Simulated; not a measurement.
# S8SnMo6, PBE: a self-consistent calculation at fixed positions

Program: an electronic-structure code (development build), plane waves with its own PAW datasets. The cell is strained, with displaced atoms. It was generated, and needn't be a real material.

## Input

Lengths are in Å, energies in eV and positions fractional. Keys for the starting density, mixing and convergence are left out.

```yaml
crystal:
  lattice:
    - [6.691035, -0.005211, -0.003665]
    - [0.029828, 6.653344, -0.015689]
    - [0.031347, 0.018962, 6.707443]
  atoms:
    - { symbol: S, position: [0.348159, 0.137969, 0.751012] }
    - { symbol: S, position: [0.7585, 0.382881, 0.110949] }
    - { symbol: S, position: [0.139695, 0.728187, 0.339644] }
    - { symbol: S, position: [0.645686, 0.875711, 0.233114] }
    - { symbol: S, position: [0.242772, 0.614309, 0.86726] }
    - { symbol: S, position: [0.879359, 0.273902, 0.62866] }
    - { symbol: S, position: [0.275481, 0.225488, 0.229739] }
    - { symbol: S, position: [0.750331, 0.735415, 0.73423] }
    - { symbol: Sn, position: [0.961418, 0.048188, 0.998108] }
    - { symbol: Mo, position: [0.216314, 0.433981, 0.550422] }
    - { symbol: Mo, position: [0.55635, 0.209144, 0.383429] }
    - { symbol: Mo, position: [0.40035, 0.572971, 0.23189] }
    - { symbol: Mo, position: [0.803405, 0.625783, 0.444124] }
    - { symbol: Mo, position: [0.431961, 0.785381, 0.646254] }
    - { symbol: Mo, position: [0.580978, 0.431337, 0.790832] }
kpoints:
  mp_grid: { grid: [3, 3, 3], shift: [0.0, 0.5, 0.0] }
magnetization:
  spin_polarized: false
scf:
  occupations: { method: fermi_dirac }
  lower_state_search: "off"
hamiltonian:
  pseudopotentials: { kind: paw }
  xc: pbe
basis:
  ecutwfc: 420
```

## Result

- Free energy: -42981.7190 eV per cell, -2865.4479 eV per atom (its zero depends on the PAW datasets)
- Energy extrapolated to zero smearing: -42981.5596 eV per cell
- Valence electrons: 146
- k-points at the start of the run: 14
- Spin: not polarised

Electrons near each atom are the smooth valence density's integral over a sphere (radii in Å: S 1.32, Sn 1.40, Mo 1.40). The spheres may overlap, only waves up to 11 Å⁻¹ are summed, and the values aren't ionic charges.

| Atom | Electrons |
|---|---|
| S 1 | 5.38 |
| S 2 | 5.38 |
| S 3 | 5.67 |
| S 4 | 5.40 |
| S 5 | 5.54 |
| S 6 | 5.37 |
| S 7 | 5.62 |
| S 8 | 5.93 |
| Sn 9 | 11.98 |
| Mo 10 | 12.76 |
| Mo 11 | 12.74 |
| Mo 12 | 12.86 |
| Mo 13 | 12.87 |
| Mo 14 | 12.85 |
| Mo 15 | 12.74 |

Long-wave Fourier components of the smooth valence density, as the integral over the cell of the density times exp(-iG·r), in electrons:

| h k l | d, Å | Re | Im |
|---|---|---|---|
| 0 0 1 | 6.707 | -21.2 | 0.92 |
| 1 0 0 | 6.691 | -24.1 | 0.00 |
| 0 1 0 | 6.653 | -26.2 | 0.19 |
| 1 0 1 | 4.747 | 12.2 | 2.02 |
| 1 0 -1 | 4.727 | 10.6 | 4.25 |
| 1 1 0 | 4.727 | 12.9 | 4.09 |
| 0 1 1 | 4.725 | 14.7 | -7.60 |
| 0 1 -1 | 4.723 | 18.1 | -4.00 |
| 1 -1 0 | 4.709 | 11.9 | 5.90 |
| 1 1 1 | 3.870 | 38.5 | -3.25 |
| 1 -1 1 | 3.859 | 9.96 | 4.17 |
| 1 1 -1 | 3.858 | 10.4 | -6.78 |
| 1 -1 -1 | 3.849 | 13.6 | 3.49 |
| 0 0 2 | 3.354 | -8.28 | 0.97 |

This state isn't known to be the ground state.
